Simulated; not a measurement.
# Ge2Y2Tb, a composed functional: a self-consistent calculation at fixed positions

Program: an electronic-structure code (development build), plane waves with its own PAW datasets. The cell is a known structure type with other elements put in, at an estimated volume. It was generated, and needn't be a real material.

## Input

Lengths are in Å, energies in eV and positions fractional. Keys for the starting density, mixing and convergence are left out.

```yaml
crystal:
  lattice:
    - [0.0, 4.541354, 0.0]
    - [4.541354, 0.0, 0.0]
    - [2.270677, 2.270677, -5.586765]
  atoms:
    - { symbol: Ge, position: [0.372, 0.372, 0.256] }
    - { symbol: Ge, position: [0.628, 0.628, 0.744] }
    - { symbol: "Y", position: [0.75, 0.25, 0.5] }
    - { symbol: "Y", position: [0.25, 0.75, 0.5] }
    - { symbol: Tb, position: [0.0, 0.0, 0.0] }
kpoints:
  mp_grid: { grid: [4, 4, 3], shift: [0.5, 0.5, 0.0] }
magnetization:
  spin_polarized: false
scf:
  occupations: { method: fermi_dirac }
  lower_state_search: standard
hamiltonian:
  pseudopotentials: { kind: paw }
  xc: { exchange: r2scan, correlation: pbe }
basis:
  ecutwfc: 500
```

## Result

- Free energy: -26274.6880 eV per cell, -5254.9376 eV per atom (its zero depends on the PAW datasets)
- Energy extrapolated to zero smearing: -26274.6040 eV per cell
- Valence electrons: 69
- k-points at the start of the run: 16
- Spin: not polarised

Electrons near each atom are the smooth valence density's integral over a sphere (radii in Å: Ge 1.40, Y 1.40, Tb 1.40). The spheres may overlap, only waves up to 11 Å⁻¹ are summed, and the values aren't ionic charges.

| Atom | Electrons |
|---|---|
| Ge 1 | 13.34 |
| Ge 2 | 13.34 |
| Y 3 | 9.28 |
| Y 4 | 9.28 |
| Tb 5 | 16.65 |

Long-wave Fourier components of the smooth valence density, as its integral over the cell times exp(-iG·r), in electrons:

| h k l | d, Å | Re | Im |
|---|---|---|---|
| 0 0 1 | 5.587 | -2.26 | 0.00 |
| 0 1 0 | 4.207 | -1.69 | 0.00 |
| 0 1 1 | 4.207 | -1.69 | 0.00 |
| 1 0 0 | 4.207 | -1.69 | 0.00 |
| 1 0 1 | 4.207 | -1.69 | 0.00 |
| 1 1 1 | 3.211 | 21.1 | 0.00 |
| 1 -1 0 | 3.211 | 21.1 | 0.00 |
| 0 1 2 | 2.880 | 25.5 | 0.00 |
| 0 1 -1 | 2.880 | 25.5 | 0.00 |
| 1 0 2 | 2.880 | 25.5 | 0.00 |
| 1 0 -1 | 2.880 | 25.5 | 0.00 |
| 0 0 2 | 2.793 | 1.76 | 0.00 |
| 1 1 0 | 2.784 | 19.7 | 0.00 |
| 1 1 2 | 2.784 | 19.7 | 0.00 |

This state isn't known to be the ground state.
